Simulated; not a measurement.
# Nb6Tl2, LDA with spin-orbit coupling: a self-consistent calculation at fixed positions

Program: an electronic-structure code (development build), plane waves with its own PAW datasets. The cell matches entry 1521727 of the Crystallography Open Database, at 1.017 times its volume per atom.

## Input

Lengths are in Å, energies in eV and positions fractional. Keys for the starting density, mixing and convergence are left out.

```yaml
crystal:
  lattice:
    - [5.326718, 0.0, 0.0]
    - [0.0, 5.326718, 0.0]
    - [0.0, 0.0, 5.326718]
  atoms:
    - { symbol: Nb, position: [0.25, 0.0, 0.5], spin: 1, spin_axis: [0.0, 0.0, 1.0] }
    - { symbol: Nb, position: [0.5, 0.75, 0.0], spin: 1, spin_axis: [0.0, 0.0, 1.0] }
    - { symbol: Nb, position: [0.75, 0.0, 0.5], spin: 1, spin_axis: [0.0, 0.0, 1.0] }
    - { symbol: Nb, position: [0.5, 0.25, 0.0], spin: 1, spin_axis: [0.0, 0.0, 1.0] }
    - { symbol: Nb, position: [0.0, 0.5, 0.75], spin: 1, spin_axis: [0.0, 0.0, 1.0] }
    - { symbol: Nb, position: [0.0, 0.5, 0.25], spin: 1, spin_axis: [0.0, 0.0, 1.0] }
    - { symbol: Tl, position: [0.0, 0.0, 0.0] }
    - { symbol: Tl, position: [0.5, 0.5, 0.5] }
kpoints:
  mp_grid: { grid: [4, 4, 4], shift: [0.0, 0.0, 0.0] }
magnetization:
  noncollinear: true
  spin_orbit: true
scf:
  occupations: { method: fermi_dirac }
hamiltonian:
  pseudopotentials: { kind: paw_fr }
  xc: lda
basis:
  ecutwfc: 420
```

## Result

- Free energy: -49022.1010 eV per cell, -6127.7626 eV per atom (its zero depends on the PAW datasets)
- Energy extrapolated to zero smearing: -49021.9207 eV per cell
- Valence electrons: 104
- k-points at the start of the run: 18
- Spin: spinor wavefunctions, with every site's spin moment under 0.01 μB

Electrons near each atom are the smooth valence density's integral over a sphere (radii in Å: Nb 1.40, Tl 1.40). The spheres may overlap, only waves up to 11 Å⁻¹ are summed, and the values aren't ionic charges.

| Atom | Electrons |
|---|---|
| Nb 1 | 11.39 |
| Nb 2 | 11.39 |
| Nb 3 | 11.39 |
| Nb 4 | 11.39 |
| Nb 5 | 11.39 |
| Nb 6 | 11.39 |
| Tl 7 | 11.71 |
| Tl 8 | 11.71 |

Long-wave Fourier components of the smooth valence density, as its integral over the cell times exp(-iG·r), in electrons:

| h k l | d, Å | Re | Im |
|---|---|---|---|
| 0 1 1 | 3.767 | 0.17 | 0.00 |
| 0 1 -1 | 3.767 | 0.17 | 0.00 |
| 1 0 1 | 3.767 | 0.17 | 0.00 |
| 1 0 -1 | 3.767 | 0.17 | 0.00 |
| 1 1 0 | 3.767 | 0.17 | 0.00 |
| 1 -1 0 | 3.767 | 0.17 | 0.00 |
| 0 0 2 | 2.663 | 23.7 | 0.00 |
| 0 2 0 | 2.663 | 23.7 | 0.00 |
| 2 0 0 | 2.663 | 23.7 | 0.00 |
| 0 1 2 | 2.382 | 19.8 | 0.00 |
| 0 1 -2 | 2.382 | 19.8 | 0.00 |
| 0 2 1 | 2.382 | -19.8 | 0.00 |
| 0 2 -1 | 2.382 | -19.8 | 0.00 |
| 1 0 2 | 2.382 | -19.8 | 0.00 |

This state isn't known to be the ground state.
